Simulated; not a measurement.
# Hf2Ni2Sn2Ir, RPBE: a self-consistent calculation at fixed positions

Program: an electronic-structure code (development build), plane waves with its own PAW datasets. The cell is a crystal's, with a point defect. It was generated, and needn't be a real material.

## Input

Lengths are in Å, energies in eV and positions fractional. Keys for the starting density, mixing and convergence are left out.

```yaml
crystal:
  lattice:
    - [-3.137564, 6.303824, 3.366526]
    - [3.234938, 0.070173, 3.323554]
    - [3.283187, 3.213761, 0.021924]
  atoms:
    - { symbol: Hf, position: [0.999218, 0.998978, 0.983622] }
    - { symbol: Hf, position: [0.498962, 0.489639, 0.996111] }
    - { symbol: Ni, position: [0.233892, 0.714797, 0.532088] }
    - { symbol: Ni, position: [0.75192, 0.26897, 0.475181] }
    - { symbol: Sn, position: [0.122056, 0.378056, 0.265826] }
    - { symbol: Sn, position: [0.626439, 0.83685, 0.275543] }
    - { symbol: Ir, position: [0.946244, 0.65642, 0.701053] }
kpoints:
  mp_grid: { grid: [3, 5, 5], shift: [0.5, 0.5, 0.5] }
magnetization:
  spin_polarized: false
scf:
  occupations: { method: fermi_dirac }
  lower_state_search: "off"
hamiltonian:
  pseudopotentials: { kind: paw }
  xc: rpbe
basis:
  ecutwfc: 420
```

## Result

- Free energy: -67169.8616 eV per cell, -9595.6945 eV per atom (its zero depends on the PAW datasets)
- Energy extrapolated to zero smearing: -67169.7619 eV per cell
- Valence electrons: 133
- k-points at the start of the run: 38
- Spin: not polarised

Electrons near each atom are the smooth valence density's integral over a sphere (radii in Å: Hf 1.40, Ni 1.38, Sn 1.40, Ir 1.40). The spheres may overlap, only waves up to 11 Å⁻¹ are summed, and the values aren't ionic charges.

| Atom | Electrons |
|---|---|
| Hf 1 | 24.26 |
| Hf 2 | 23.85 |
| Ni 3 | 17.88 |
| Ni 4 | 17.40 |
| Sn 5 | 12.61 |
| Sn 6 | 12.55 |
| Ir 7 | 16.28 |

Long-wave Fourier components of the smooth valence density, as its integral over the cell times exp(-iG·r), in electrons:

| h k l | d, Å | Re | Im |
|---|---|---|---|
| 1 0 0 | 7.435 | 16.8 | 5.46 |
| 0 1 0 | 3.953 | -13.9 | 10.5 |
| 0 1 1 | 3.939 | -6.50 | -7.87 |
| 1 0 1 | 3.858 | -3.10 | 10.7 |
| 1 1 1 | 3.796 | 5.77 | 9.99 |
| 0 0 1 | 3.762 | 3.72 | -4.52 |
| 2 0 0 | 3.718 | 19.3 | -13.9 |
| 1 -1 0 | 3.685 | 8.53 | 6.30 |
| 1 1 0 | 3.323 | 38.3 | 8.80 |
| 1 -1 -1 | 3.234 | 38.0 | 2.36 |
| 2 0 1 | 3.164 | 37.8 | 12.5 |
| 1 0 -1 | 3.011 | -5.85 | -11.9 |
| 2 1 1 | 3.007 | -1.99 | -10.8 |
| 2 -1 0 | 2.893 | 0.90 | -6.65 |

This state isn't known to be the ground state.
